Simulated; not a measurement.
# NdRh2Ge2, PBE: a self-consistent calculation at fixed positions

Program: an electronic-structure code (development build), plane waves with its own PAW datasets. The cell is disordered. It was generated, and needn't be a real material.

## Input

Lengths are in Å, energies in eV and positions fractional. Keys for the starting density, mixing and convergence are left out.

```yaml
crystal:
  lattice:
    - [4.676466, -0.503821, 0.657254]
    - [-0.124567, 4.150704, 0.138241]
    - [0.287204, 0.32193, 5.04574]
  atoms:
    - { symbol: Nd, position: [0.636071, 0.242504, 0.709849] }
    - { symbol: Rh, position: [0.106894, 0.750777, 0.780271] }
    - { symbol: Rh, position: [0.990874, 0.20025, 0.103108] }
    - { symbol: Ge, position: [0.430077, 0.294678, 0.245063] }
    - { symbol: Ge, position: [0.605283, 0.787879, 0.347483] }
kpoints:
  mp_grid: { grid: [4, 5, 4], shift: [0.0, 0.5, 0.0] }
magnetization:
  spin_polarized: false
scf:
  occupations: { method: fermi_dirac }
  lower_state_search: "off"
hamiltonian:
  pseudopotentials: { kind: paw }
  xc: pbe
basis:
  ecutwfc: 420
```

## Result

- Free energy: -28724.6133 eV per cell, -5744.9227 eV per atom (its zero depends on the PAW datasets)
- Energy extrapolated to zero smearing: -28724.3445 eV per cell
- Valence electrons: 76
- k-points at the start of the run: 42
- Spin: not polarised

Electrons near each atom are the smooth valence density's integral over a sphere (radii in Å: Nd 1.40, Rh 1.40, Ge 1.40). The spheres may overlap, only waves up to 11 Å⁻¹ are summed, and the values aren't ionic charges.

| Atom | Electrons |
|---|---|
| Nd 1 | 11.76 |
| Rh 2 | 16.07 |
| Rh 3 | 16.42 |
| Ge 4 | 13.48 |
| Ge 5 | 13.33 |

Long-wave Fourier components of the smooth valence density, as its integral over the cell times exp(-iG·r), in electrons:

| h k l | d, Å | Re | Im |
|---|---|---|---|
| 0 0 1 | 4.937 | 4.94 | -6.43 |
| 1 0 0 | 4.611 | -1.57 | 1.74 |
| 0 1 0 | 4.088 | 4.05 | -8.21 |
| 1 0 1 | 3.772 | 20.7 | 7.04 |
| 0 1 1 | 3.357 | -11.4 | -11.7 |
| 1 -1 0 | 3.320 | 0.95 | -0.90 |
| 1 0 -1 | 3.074 | 12.8 | -18.4 |
| 0 1 -1 | 2.975 | 13.1 | -9.30 |
| 1 1 0 | 2.851 | 5.74 | 6.18 |
| 1 -1 1 | 2.815 | 17.2 | -19.4 |
| 1 1 1 | 2.731 | -5.39 | 11.8 |
| 1 -1 -1 | 2.698 | -16.5 | 22.7 |
| 0 0 2 | 2.469 | -21.4 | -0.06 |
| 1 0 2 | 2.386 | 7.46 | -6.04 |

This state isn't known to be the ground state.
